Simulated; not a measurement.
# Ag2Li4Pb2, r2SCAN0: a self-consistent calculation at fixed positions

Program: an electronic-structure code (development build), plane waves with its own PAW datasets. The cell is strained, with displaced atoms. It was generated, and needn't be a real material.

## Input

Lengths are in Å, energies in eV and positions fractional. Keys for the starting density, mixing and convergence are left out.

```yaml
crystal:
  lattice:
    - [-3.313843, 0.002635, 3.30616]
    - [3.314886, 0.004602, 3.307204]
    - [0.001966, 6.625868, 0.007237]
  atoms:
    - { symbol: Ag, position: [0.999494, 0.491225, 0.768129] }
    - { symbol: Ag, position: [0.48404, 0.019349, 0.296676] }
    - { symbol: Li, position: [0.933231, 0.465218, 0.248304] }
    - { symbol: Li, position: [0.510643, 0.957861, 0.7803] }
    - { symbol: Pb, position: [0.996587, 0.978308, 0.987807] }
    - { symbol: Pb, position: [0.541473, 0.502437, 0.470661] }
    - { symbol: Li, position: [0.904478, 0.990221, 0.477908] }
    - { symbol: Li, position: [0.521427, 0.517277, 0.049872] }
kpoints:
  mp_grid: { grid: [2, 2, 2], shift: [0, 0, 0] }
magnetization:
  spin_polarized: false
scf:
  occupations: { method: fermi_dirac }
hamiltonian:
  pseudopotentials: { kind: paw }
  xc: r2scan0
basis:
  ecutwfc: 500
```

## Result

The hybrid ran on the mesh above. Its free energy and density were then corrected to a 4×4×3 mesh, by adding the change that an r2SCAN run showed between the two meshes.

- Free energy: -39864.7963 eV per cell, -4983.0995 eV per atom (its zero depends on the PAW datasets)
- Valence electrons: 78
- k-points at the start of the run: 8
- Spin: not polarised

Electrons near each atom are the smooth valence density's integral over a sphere (radii in Å: Ag 1.40, Li 1.40, Pb 1.40). The spheres may overlap, only waves up to 11 Å⁻¹ are summed, and the values aren't ionic charges.

| Atom | Electrons |
|---|---|
| Ag 1 | 18.12 |
| Ag 2 | 18.27 |
| Li 3 | 2.93 |
| Li 4 | 2.69 |
| Pb 5 | 12.18 |
| Pb 6 | 12.28 |
| Li 7 | 2.84 |
| Li 8 | 2.68 |

Long-wave Fourier components of the smooth valence density, as the integral over the cell of the density times exp(-iG·r), in electrons:

| h k l | d, Å | Re | Im |
|---|---|---|---|
| 0 0 1 | 6.626 | -2.46 | -1.88 |
| 0 1 0 | 4.683 | -0.23 | -0.72 |
| 1 0 0 | 4.681 | -0.13 | 4.17 |
| 0 1 1 | 3.828 | 6.93 | -19.9 |
| 1 0 1 | 3.825 | 20.0 | 24.7 |
| 1 0 -1 | 3.821 | 20.0 | -29.9 |
| 0 1 -1 | 3.820 | 10.7 | 23.4 |
| 1 -1 0 | 3.314 | -10.6 | -4.02 |
| 0 0 2 | 3.313 | -8.85 | 14.9 |
| 1 1 0 | 3.307 | -11.0 | -2.27 |
| 1 -1 -1 | 2.965 | 6.62 | 3.11 |
| 1 -1 1 | 2.963 | -2.16 | -1.26 |
| 1 1 1 | 2.961 | 2.19 | -0.89 |
| 1 1 -1 | 2.956 | 2.59 | 3.61 |

This state isn't known to be the ground state.
